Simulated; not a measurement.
# La2Ag2, HSE06: a self-consistent calculation at fixed positions

Program: an electronic-structure code (development build), plane waves with its own PAW datasets. The cell is strained, with displaced atoms. It was generated, and needn't be a real material.

## Input

Lengths are in Å, energies in eV and positions fractional. Keys for the starting density, mixing and convergence are left out.

```yaml
crystal:
  lattice:
    - [7.805688, 0.057967, 0.116924]
    - [0.028983, 3.767865, 0.056372]
    - [0.058462, 0.056372, 3.911525]
  atoms:
    - { symbol: La, position: [0.271763, 0.444047, 0.506789] }
    - { symbol: La, position: [0.767809, 0.45358, 0.469165] }
    - { symbol: Ag, position: [0.03195, 0.058082, 0.00544] }
    - { symbol: Ag, position: [0.509944, 0.947044, 0.07967] }
kpoints:
  mp_grid: { grid: [2, 3, 3], shift: [0, 0, 0] }
magnetization:
  spin_polarized: false
scf:
  occupations: { method: fermi_dirac, width: 0.0855 }
hamiltonian:
  pseudopotentials: { kind: paw }
  xc: hse06
basis:
  ecutwfc: 420
```

## Result

The hybrid ran on the mesh above. Its free energy and density were then corrected to a 3×5×5 mesh, by adding the change that a PBE run showed between the two meshes.

- Free energy: -27697.3544 eV per cell, -6924.3386 eV per atom (its zero depends on the PAW datasets)
- Valence electrons: 60
- k-points at the start of the run: 10
- Spin: not polarised

Electrons near each atom are the smooth valence density's integral over a sphere (radii in Å: La 1.40, Ag 1.40). The spheres may overlap, only waves up to 11 Å⁻¹ are summed, and the values aren't ionic charges.

| Atom | Electrons |
|---|---|
| La 1 | 8.14 |
| La 2 | 8.11 |
| Ag 3 | 18.11 |
| Ag 4 | 18.12 |

Long-wave Fourier components of the smooth valence density, as its integral over the cell times exp(-iG·r), in electrons:

| h k l | d, Å | Re | Im |
|---|---|---|---|
| 1 0 0 | 7.802 | -0.55 | -2.42 |
| 0 0 1 | 3.909 | 16.6 | -8.51 |
| 2 0 0 | 3.901 | 17.3 | -4.85 |
| 0 1 0 | 3.766 | 17.1 | -3.90 |
| 1 0 1 | 3.537 | 3.11 | 4.21 |
| 1 0 -1 | 3.454 | 0.16 | -8.00 |
| 1 1 0 | 3.411 | -1.84 | -11.1 |
| 1 -1 0 | 3.373 | 1.21 | 7.39 |
| 2 0 1 | 2.803 | 27.3 | -13.3 |
| 0 1 1 | 2.752 | 28.6 | -4.01 |
| 2 1 0 | 2.729 | 26.5 | -5.23 |
| 2 0 -1 | 2.721 | 28.0 | -1.99 |
| 2 -1 0 | 2.690 | 27.3 | -8.99 |
| 0 1 -1 | 2.674 | 24.7 | 6.30 |

This state isn't known to be the ground state.
